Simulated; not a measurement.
# Mn3ZnN, r2SCAN: a self-consistent calculation at fixed positions

Program: an electronic-structure code (development build), plane waves with its own PAW datasets. The cell is strained, with displaced atoms. It was generated, and needn't be a real material.

## Input

Lengths are in Å, energies in eV and positions fractional. Keys for the starting density, mixing and convergence are left out.

```yaml
crystal:
  lattice:
    - [3.998467, 0.014782, 0.005002]
    - [0.014782, 3.931976, -0.012333]
    - [0.005002, -0.012333, 3.953049]
  atoms:
    - { symbol: Mn, position: [0.970777, 0.505788, 0.496882] }
    - { symbol: Mn, position: [0.487294, 0.973133, 0.489219] }
    - { symbol: Mn, position: [0.483533, 0.524621, 0.007352] }
    - { symbol: Zn, position: [0.002267, 0.002132, 0.005533] }
    - { symbol: "N", position: [0.51634, 0.526131, 0.519024] }
kpoints:
  mp_grid: { grid: [5, 5, 5], shift: [0.0, 0.5, 0.0] }
magnetization:
  spin_polarized: false
scf:
  occupations: { method: gaussian, width: 0.1266 }
  lower_state_search: "off"
hamiltonian:
  pseudopotentials: { kind: paw }
  xc: r2scan
basis:
  ecutwfc: 500
```

## Result

- Free energy: -15420.2806 eV per cell, -3084.0561 eV per atom (its zero depends on the PAW datasets)
- Energy extrapolated to zero smearing: -15420.2458 eV per cell
- Valence electrons: 62
- k-points at the start of the run: 63
- Spin: not polarised

Electrons near each atom are the smooth valence density's integral over a sphere (radii in Å: Mn 1.40, Zn 1.40, N 1.02). The spheres may overlap, only waves up to 11 Å⁻¹ are summed, and the values aren't ionic charges.

| Atom | Electrons |
|---|---|
| Mn 1 | 14.84 |
| Mn 2 | 15.00 |
| Mn 3 | 14.79 |
| Zn 4 | 11.28 |
| N 5 | 5.21 |

Long-wave Fourier components of the smooth valence density, as its integral over the cell times exp(-iG·r), in electrons:

| h k l | d, Å | Re | Im |
|---|---|---|---|
| 1 0 0 | 3.998 | -6.34 | 0.28 |
| 0 0 1 | 3.953 | -6.19 | -1.48 |
| 0 1 0 | 3.932 | -6.18 | 4.85 |
| 1 0 1 | 2.815 | 1.31 | -2.26 |
| 1 1 0 | 2.814 | 1.59 | -5.59 |
| 1 0 -1 | 2.808 | 1.54 | -2.82 |
| 0 1 -1 | 2.796 | 1.37 | -0.48 |
| 1 -1 0 | 2.793 | 1.23 | 1.45 |
| 0 1 1 | 2.779 | 1.62 | -1.83 |
| 1 1 -1 | 2.295 | 29.8 | 3.03 |
| 1 1 1 | 2.289 | 29.5 | 3.79 |
| 1 -1 1 | 2.288 | 29.5 | 3.52 |
| 1 -1 -1 | 2.274 | 29.2 | 2.66 |
| 2 0 0 | 1.999 | 30.1 | 4.83 |

This state isn't known to be the ground state.
